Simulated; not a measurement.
# CuW2P2O8, PBE: a self-consistent calculation at fixed positions

Program: an electronic-structure code (development build), plane waves with its own PAW datasets. The cell is a known structure type with other elements put in, at an estimated volume. It was generated, and needn't be a real material.

## Input

Lengths are in Å, energies in eV and positions fractional. Keys for the starting density, mixing and convergence are left out.

```yaml
crystal:
  lattice:
    - [4.695707, 0.0, 0.0]
    - [1.874545, 5.129088, 0.0]
    - [0.42106, 1.745315, 6.328371]
  atoms:
    - { symbol: Cu, position: [0.0, 0.0, 0.0] }
    - { symbol: W, position: [0.2932, 0.28014, 0.31066] }
    - { symbol: W, position: [0.7068, 0.71986, 0.68934] }
    - { symbol: P, position: [0.37203, 0.3199, 0.78682] }
    - { symbol: P, position: [0.62797, 0.6801, 0.21318] }
    - { symbol: O, position: [0.798, 0.3928, 0.3243] }
    - { symbol: O, position: [0.202, 0.6072, 0.6757] }
    - { symbol: O, position: [0.311, 0.6921, 0.1636] }
    - { symbol: O, position: [0.689, 0.3079, 0.8364] }
    - { symbol: O, position: [0.2297, 0.2256, 0.9932] }
    - { symbol: O, position: [0.7703, 0.7744, 0.0068] }
    - { symbol: O, position: [0.3801, 0.1346, 0.6523] }
    - { symbol: O, position: [0.6199, 0.8654, 0.3477] }
kpoints:
  mp_grid: { grid: [4, 4, 3], shift: [0.0, 0.0, 0.5] }
magnetization:
  spin_polarized: false
scf:
  occupations: { method: fermi_dirac, width: 0.0356 }
  lower_state_search: "off"
hamiltonian:
  pseudopotentials: { kind: paw }
  xc: pbe
basis:
  ecutwfc: 420
```

## Result

- Free energy: -33437.3341 eV per cell, -2572.1026 eV per atom (its zero depends on the PAW datasets)
- Energy extrapolated to zero smearing: -33437.3067 eV per cell
- Valence electrons: 105
- k-points at the start of the run: 26
- Spin: not polarised

Electrons near each atom are the smooth valence density's integral over a sphere (radii in Å: Cu 1.40, W 1.40, P 1.39, O 0.95). The spheres may overlap, only waves up to 11 Å⁻¹ are summed, and the values aren't ionic charges.

| Atom | Electrons |
|---|---|
| Cu 1 | 19.42 |
| W 2 | 12.20 |
| W 3 | 12.20 |
| P 4 | 10.50 |
| P 5 | 10.50 |
| O 6 | 5.92 |
| O 7 | 5.92 |
| O 8 | 5.96 |
| O 9 | 5.96 |
| O 10 | 5.98 |
| O 11 | 5.98 |
| O 12 | 5.96 |
| O 13 | 5.96 |

Long-wave Fourier components of the smooth valence density, as its integral over the cell times exp(-iG·r), in electrons:

| h k l | d, Å | Re | Im |
|---|---|---|---|
| 0 0 1 | 6.328 | 16.2 | 0.00 |
| 0 1 0 | 4.944 | 6.67 | 0.00 |
| 0 1 1 | 4.523 | 12.9 | 0.00 |
| 1 0 0 | 4.408 | 0.22 | 0.00 |
| 1 1 0 | 4.041 | -8.56 | 0.00 |
| 1 1 1 | 3.739 | 15.1 | 0.00 |
| 1 0 -1 | 3.673 | 25.0 | 0.00 |
| 1 0 1 | 3.564 | 12.7 | 0.00 |
| 0 1 -1 | 3.474 | 18.8 | 0.00 |
| 0 0 2 | 3.164 | -3.00 | 0.00 |
| 1 1 -1 | 3.148 | 24.5 | 0.00 |
| 0 1 2 | 3.060 | 40.7 | 0.00 |
| 1 -1 0 | 2.846 | 26.1 | 0.00 |
| 1 -1 -1 | 2.782 | 10.5 | 0.00 |

This state isn't known to be the ground state.
